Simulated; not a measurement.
# TiO6Mn, a composed functional: a self-consistent calculation at fixed positions

Program: an electronic-structure code (development build), plane waves with its own PAW datasets. The cell is a known structure type with other elements put in, at an estimated volume. It was generated, and needn't be a real material.

## Input

Lengths are in Å, energies in eV and positions fractional. Keys for the starting density, mixing and convergence are left out.

```yaml
crystal:
  lattice:
    - [0.0, 3.83218614, 3.83218614]
    - [3.83218614, 0.0, 3.83218614]
    - [3.83218614, 3.83218614, 0.0]
  atoms:
    - { symbol: Ti, position: [0.5, 0.5, 0.5] }
    - { symbol: O, position: [0.24318, 0.24318, 0.75682] }
    - { symbol: O, position: [0.75682, 0.75682, 0.24318] }
    - { symbol: O, position: [0.75682, 0.24318, 0.24318] }
    - { symbol: O, position: [0.24318, 0.75682, 0.75682] }
    - { symbol: O, position: [0.24318, 0.75682, 0.24318] }
    - { symbol: O, position: [0.75682, 0.24318, 0.75682] }
    - { symbol: Mn, position: [0.0, 0.0, 0.0] }
kpoints:
  mp_grid: { grid: [4, 4, 4], shift: [0.0, 0.0, 0.0] }
magnetization:
  spin_polarized: false
scf:
  occupations: { method: cold, width: 0.1818 }
  lower_state_search: "off"
hamiltonian:
  pseudopotentials: { kind: paw }
  xc:
    exchange: { pbe: { weight: 1.0, kappa: 0.734, mu: 0.2012 } }
    correlation: lda
basis:
  ecutwfc: 420
```

## Result

- Free energy: -9872.5236 eV per cell, -1234.0655 eV per atom (its zero depends on the PAW datasets)
- Energy extrapolated to zero smearing: -9872.5215 eV per cell
- Valence electrons: 63
- k-points at the start of the run: 8
- Spin: not polarised

Electrons near each atom are the smooth valence density's integral over a sphere (radii in Å: Ti 1.40, O 0.95, Mn 1.40). The spheres may overlap, only waves up to 11 Å⁻¹ are summed, and the values aren't ionic charges.

| Atom | Electrons |
|---|---|
| Ti 1 | 11.68 |
| O 2 | 5.52 |
| O 3 | 5.52 |
| O 4 | 5.52 |
| O 5 | 5.52 |
| O 6 | 5.52 |
| O 7 | 5.52 |
| Mn 8 | 16.06 |

Long-wave Fourier components of the smooth valence density, as its integral over the cell times exp(-iG·r), in electrons:

| h k l | d, Å | Re | Im |
|---|---|---|---|
| 0 0 1 | 4.425 | 4.44 | 0.00 |
| 0 1 0 | 4.425 | 4.44 | 0.00 |
| 1 0 0 | 4.425 | 4.44 | 0.00 |
| 1 1 1 | 4.425 | 4.44 | 0.00 |
| 0 1 1 | 3.832 | 29.7 | 0.00 |
| 1 0 1 | 3.832 | 29.7 | 0.00 |
| 1 1 0 | 3.832 | 29.7 | 0.00 |
| 0 1 -1 | 2.710 | 7.93 | 0.00 |
| 1 0 -1 | 2.710 | 7.93 | 0.00 |
| 1 1 2 | 2.710 | 7.93 | 0.00 |
| 1 -1 0 | 2.710 | 7.93 | 0.00 |
| 1 2 1 | 2.710 | 7.93 | 0.00 |
| 2 1 1 | 2.710 | 7.93 | 0.00 |
| 0 1 2 | 2.311 | 2.47 | 0.00 |

This state isn't known to be the ground state.
